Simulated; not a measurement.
# C2AsH2, B3LYP: a self-consistent calculation at fixed positions

Program: an electronic-structure code (development build), plane waves with its own PAW datasets. The system is an isolated atom, molecule or cluster in a periodic box.

## Input

Lengths are in Å, energies in eV and positions fractional. Keys for the starting density, mixing and convergence are left out.

```yaml
crystal:
  lattice:
    - [11.260669, 0.0, 0.0]
    - [0.0, 11.523769, 0.0]
    - [0.0, 0.0, 9.287918]
  atoms:
    - { symbol: C, position: [0.602716306, 0.426224698, 0.546760768] }
    - { symbol: C, position: [0.539692605, 0.511492293, 0.542403382] }
    - { symbol: As, position: [0.439860488, 0.651532174, 0.530771797], spin: 1.0 }
    - { symbol: H, position: [0.655736915, 0.348467826, 0.555496685] }
    - { symbol: H, position: [0.344263085, 0.598525307, 0.444503315] }
kpoints:
  mp_grid: { grid: [1, 1, 1], shift: [0, 0, 0] }
magnetization:
  spin_polarized: true
scf:
  occupations: { method: gaussian, width: 0.022 }
hamiltonian:
  pseudopotentials: { kind: paw }
  xc: b3lyp
basis:
  ecutwfc: 420
```

## Result

- Free energy: -5398.6961 eV per cell, -1079.7392 eV per atom (its zero depends on the PAW datasets)
- Valence electrons: 25
- k-points at the start of the run: 1
- Spin: collinear
- Total spin moment of the cell: about 1.0 μB

Electrons near each atom are the smooth valence density's integral over a sphere (radii in Å: C 1.06, As 1.40, H 0.66). The spheres may overlap, only waves up to 11 Å⁻¹ are summed, and the values aren't ionic charges. The spin moments are the program's own, from other spheres that don't overlap.

| Atom | Electrons | Spin moment, μB |
|---|---|---|
| C 1 | 4.46 | 0.04 |
| C 2 | 4.33 | -0.02 |
| As 3 | 14.13 | 0.06 |
| H 4 | 0.84 | 0.00 |
| H 5 | 0.74 | 0.00 |

Long-wave Fourier components of the smooth valence density, as the integral over the cell of the density times exp(-iG·r), in electrons:

| h k l | d, Å | Re | Im |
|---|---|---|---|
| 0 1 0 | 11.524 | -17.1 | 10.1 |
| 1 0 0 | 11.261 | -21.4 | -2.06 |
| 0 0 1 | 9.288 | -23.0 | 4.82 |
| 1 1 0 | 8.054 | 20.6 | -9.16 |
| 1 -1 0 | 8.054 | 8.48 | 9.61 |
| 0 1 1 | 7.231 | 14.3 | -12.9 |
| 0 1 -1 | 7.231 | 17.0 | -6.15 |
| 1 0 1 | 7.165 | 19.3 | -2.20 |
| 1 0 -1 | 7.165 | 20.1 | 6.26 |
| 1 1 1 | 6.085 | -17.0 | 12.5 |
| 1 1 -1 | 6.085 | -21.0 | 4.49 |
| 1 -1 1 | 6.085 | -8.61 | -7.24 |
| 1 -1 -1 | 6.085 | -6.91 | -11.0 |
| 0 2 0 | 5.762 | 1.35 | -10.1 |

This state isn't known to be the ground state.
